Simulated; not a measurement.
# Fe2F4, a composed functional +U: a self-consistent calculation at fixed positions

Program: an electronic-structure code (development build), plane waves with its own PAW datasets. The cell is a known structure type with other elements put in, then strained and with its atoms displaced. It was generated, and needn't be a real material.

## Input

Lengths are in Å, energies in eV and positions fractional. Keys for the starting density, mixing and convergence are left out.

```yaml
crystal:
  lattice:
    - [4.464033, -0.034049, -0.02973]
    - [-0.034049, 4.493869, 0.048606]
    - [-0.019618, 0.032075, 2.913026]
  atoms:
    - { symbol: Fe, position: [0.994693, 0.000577, 0.015122] }
    - { symbol: Fe, position: [0.493675, 0.490085, 0.431228] }
    - { symbol: F, position: [0.285786, 0.321543, 0.015372] }
    - { symbol: F, position: [0.175333, 0.776349, 0.463884] }
    - { symbol: F, position: [0.681691, 0.702495, 0.020917] }
    - { symbol: F, position: [0.777882, 0.197733, 0.537767] }
kpoints:
  mp_grid: { grid: [4, 4, 6], shift: [0.0, 0.5, 0.5] }
magnetization:
  spin_polarized: false
scf:
  occupations: { method: fermi_dirac }
  lower_state_search: "off"
hamiltonian:
  pseudopotentials: { kind: paw }
  xc: { exchange: rpw86, correlation: vwn5 }
  hubbard:
    projectors: all-electron-ortho-atomic
    sites: [{ species: Fe, l: d, u_eff: 6.04 }]
basis:
  ecutwfc: 420
```

## Result

- Free energy: -12360.6432 eV per cell, -2060.1072 eV per atom (its zero depends on the PAW datasets)
- Energy extrapolated to zero smearing: -12360.6432 eV per cell
- Valence electrons: 60
- k-points at the start of the run: 48
- Spin: not polarised

Electrons near each atom are the smooth valence density's integral over a sphere (radii in Å: Fe 1.40, F 0.96). The spheres may overlap, only waves up to 11 Å⁻¹ are summed, and the values aren't ionic charges.

| Atom | Electrons |
|---|---|
| Fe 1 | 16.41 |
| Fe 2 | 17.31 |
| F 3 | 6.92 |
| F 4 | 6.85 |
| F 5 | 6.89 |
| F 6 | 6.85 |

Eigenvalues of the Hubbard occupation matrices (for one spin):

- Fe 1 3d: 0.09 0.13 1.00 1.00 1.00
- Fe 2 3d: 0.12 0.13 0.99 1.00 1.00

Long-wave Fourier components of the smooth valence density, as the integral over the cell of the density times exp(-iG·r), in electrons:

| h k l | d, Å | Re | Im |
|---|---|---|---|
| 0 1 0 | 4.493 | -1.52 | -0.27 |
| 1 0 0 | 4.463 | -0.10 | 0.09 |
| 1 -1 0 | 3.190 | 25.0 | 1.53 |
| 1 1 0 | 3.143 | 25.5 | 3.82 |
| 0 0 1 | 2.912 | 1.19 | -6.96 |
| 0 1 1 | 2.468 | 15.5 | 4.43 |
| 1 0 -1 | 2.454 | 15.2 | -3.40 |
| 1 0 1 | 2.425 | 10.9 | 3.25 |
| 0 1 -1 | 2.420 | 11.2 | -3.23 |
| 0 2 0 | 2.246 | 4.45 | 0.82 |
| 2 0 0 | 2.232 | 4.92 | -2.16 |
| 1 -1 -1 | 2.178 | 17.6 | 8.40 |
| 1 1 1 | 2.143 | -13.5 | -6.43 |
| 1 1 -1 | 2.130 | -14.2 | 1.16 |

This state isn't known to be the ground state. Spin polarisation was switched off, and a magnetic state may lie much lower.
